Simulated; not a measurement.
# Br6C2, r2SCAN: a self-consistent calculation at fixed positions

Program: an electronic-structure code (development build), plane waves with its own PAW datasets. The cell is a known structure type with other elements put in, at an estimated volume. It was generated, and needn't be a real material.

## Input

Lengths are in Å, energies in eV and positions fractional. Keys for the starting density, mixing and convergence are left out.

```yaml
crystal:
  lattice:
    - [3.188799, 5.49928, 0.0]
    - [3.188799, -5.49928, 0.0]
    - [2.288924, 0.0, -6.845646]
  atoms:
    - { symbol: Br, position: [0.7416, 0.7416, 0.7428] }
    - { symbol: Br, position: [0.2584, 0.2584, 0.2572] }
    - { symbol: Br, position: [0.42083, 0.10837, 0.7701] }
    - { symbol: Br, position: [0.89163, 0.57917, 0.2299] }
    - { symbol: Br, position: [0.57917, 0.89163, 0.2299] }
    - { symbol: Br, position: [0.10837, 0.42083, 0.7701] }
    - { symbol: C, position: [0.4523, 0.4523, 0.6622] }
    - { symbol: C, position: [0.5477, 0.5477, 0.3378] }
kpoints:
  mp_grid: { grid: [4, 4, 3], shift: [0.5, 0.5, 0.0] }
magnetization:
  spin_polarized: false
scf:
  occupations: { method: methfessel_paxton, width: 0.0842 }
  lower_state_search: "off"
hamiltonian:
  pseudopotentials: { kind: paw }
  xc: r2scan
basis:
  ecutwfc: 500
```

## Result

- Free energy: -17255.9502 eV per cell, -2156.9938 eV per atom (its zero depends on the PAW datasets)
- Energy extrapolated to zero smearing: -17255.9502 eV per cell
- Valence electrons: 50
- k-points at the start of the run: 16
- Spin: not polarised

Electrons near each atom are the smooth valence density's integral over a sphere (radii in Å: Br 1.40, C 1.06). The spheres may overlap, only waves up to 11 Å⁻¹ are summed, and the values aren't ionic charges.

| Atom | Electrons |
|---|---|
| Br 1 | 5.98 |
| Br 2 | 5.98 |
| Br 3 | 5.99 |
| Br 4 | 5.99 |
| Br 5 | 5.99 |
| Br 6 | 5.99 |
| C 7 | 3.29 |
| C 8 | 3.29 |

Long-wave Fourier components of the smooth valence density, as its integral over the cell times exp(-iG·r), in electrons:

| h k l | d, Å | Re | Im |
|---|---|---|---|
| 0 0 1 | 6.846 | -1.32 | 0.00 |
| 1 -1 0 | 5.499 | 8.95 | 0.00 |
| 0 1 0 | 5.300 | -7.65 | 0.00 |
| 1 0 0 | 5.300 | -7.65 | 0.00 |
| 0 1 1 | 4.902 | 5.43 | 0.00 |
| 1 0 1 | 4.902 | 5.43 | 0.00 |
| 1 -1 1 | 4.287 | -4.09 | 0.00 |
| 1 -1 -1 | 4.287 | -4.09 | 0.00 |
| 0 1 -1 | 3.720 | 0.36 | 0.00 |
| 1 0 -1 | 3.720 | 0.36 | 0.00 |
| 0 0 2 | 3.423 | -22.1 | 0.00 |
| 0 1 2 | 3.327 | 4.24 | 0.00 |
| 1 0 2 | 3.327 | 4.24 | 0.00 |
| 1 1 1 | 3.162 | -6.94 | 0.00 |

This state isn't known to be the ground state.
